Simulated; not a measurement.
# Pu2O2I2, PBE with spin-orbit coupling: a self-consistent calculation at fixed positions

Program: an electronic-structure code (development build), plane waves with its own PAW datasets. The cell matches entry 9009180 of the Crystallography Open Database, at 1.006 times its volume per atom.

## Input

Lengths are in Å, energies in eV and positions fractional. Keys for the starting density, mixing and convergence are left out.

```yaml
crystal:
  lattice:
    - [4.049594, 0.0, 0.0]
    - [0.0, 4.049594, 0.0]
    - [0.0, 0.0, 9.186226]
  atoms:
    - { symbol: Pu, position: [0.0, 0.5, 0.13], spin: 5, spin_axis: [0.0, 0.0, 1.0] }
    - { symbol: Pu, position: [0.5, 0.0, 0.87], spin: 5, spin_axis: [0.0, 0.0, 1.0] }
    - { symbol: O, position: [0.0, 0.0, 0.0] }
    - { symbol: O, position: [0.5, 0.5, 0.0] }
    - { symbol: I, position: [0.0, 0.5, 0.67] }
    - { symbol: I, position: [0.5, 0.0, 0.33] }
kpoints:
  mp_grid: { grid: [5, 5, 2], shift: [0.5, 0.5, 0.5] }
magnetization:
  noncollinear: true
  spin_orbit: true
scf:
  occupations: { method: fermi_dirac, width: 0.06 }
hamiltonian:
  pseudopotentials: { kind: paw_fr }
  xc: pbe
basis:
  ecutwfc: 420
```

## Result

- Free energy: -46515.2577 eV per cell, -7752.5429 eV per atom (its zero depends on the PAW datasets)
- Energy extrapolated to zero smearing: -46515.1976 eV per cell
- Valence electrons: 78
- k-points at the start of the run: 6
- Spin: spinor wavefunctions
- Total spin moment of the cell: about (0.0, 0.0, 9.4) μB

Electrons near each atom are the smooth valence density's integral over a sphere (radii in Å: Pu 1.40, O 0.95, I 1.40). The spheres may overlap, only waves up to 11 Å⁻¹ are summed, and the values aren't ionic charges. The spin moments are the program's own, under a smooth weight round each atom that overlaps its neighbours', so an atom can show some of a neighbour's spin and they needn't add up to the total.

| Atom | Electrons | Spin moment (x, y, z), μB |
|---|---|---|
| Pu 1 | 13.23 | 0.00, 0.00, 3.99 |
| Pu 2 | 13.23 | 0.00, 0.00, 3.99 |
| O 3 | 5.71 | 0.00, 0.00, 0.16 |
| O 4 | 5.71 | 0.00, 0.00, 0.16 |
| I 5 | 15.12 | 0.00, 0.00, -0.01 |
| I 6 | 15.12 | 0.00, 0.00, -0.01 |

Long-wave Fourier components of the smooth valence density, as the integral over the cell of the density times exp(-iG·r), in electrons:

| h k l | d, Å | Re | Im |
|---|---|---|---|
| 0 0 1 | 9.186 | 16.1 | 0.00 |
| 0 0 2 | 4.593 | -4.92 | 0.00 |
| 0 1 1 | 3.705 | 0.00 | -7.19 |
| 0 1 -1 | 3.705 | 0.00 | 7.19 |
| 1 0 1 | 3.705 | 0.00 | 7.19 |
| 1 0 -1 | 3.705 | 0.00 | -7.19 |
| 0 0 3 | 3.062 | 17.8 | 0.00 |
| 0 1 2 | 3.038 | 0.00 | 32.5 |
| 0 1 -2 | 3.038 | 0.00 | -32.5 |
| 1 0 2 | 3.038 | 0.00 | -32.5 |
| 1 0 -2 | 3.038 | 0.00 | 32.5 |
| 1 1 0 | 2.864 | -24.7 | 0.00 |
| 1 -1 0 | 2.864 | -24.7 | 0.00 |
| 1 1 1 | 2.734 | 8.35 | 0.00 |

This state isn't known to be the ground state. An open f shell has many self-consistent states, and a run often ends in a higher one.
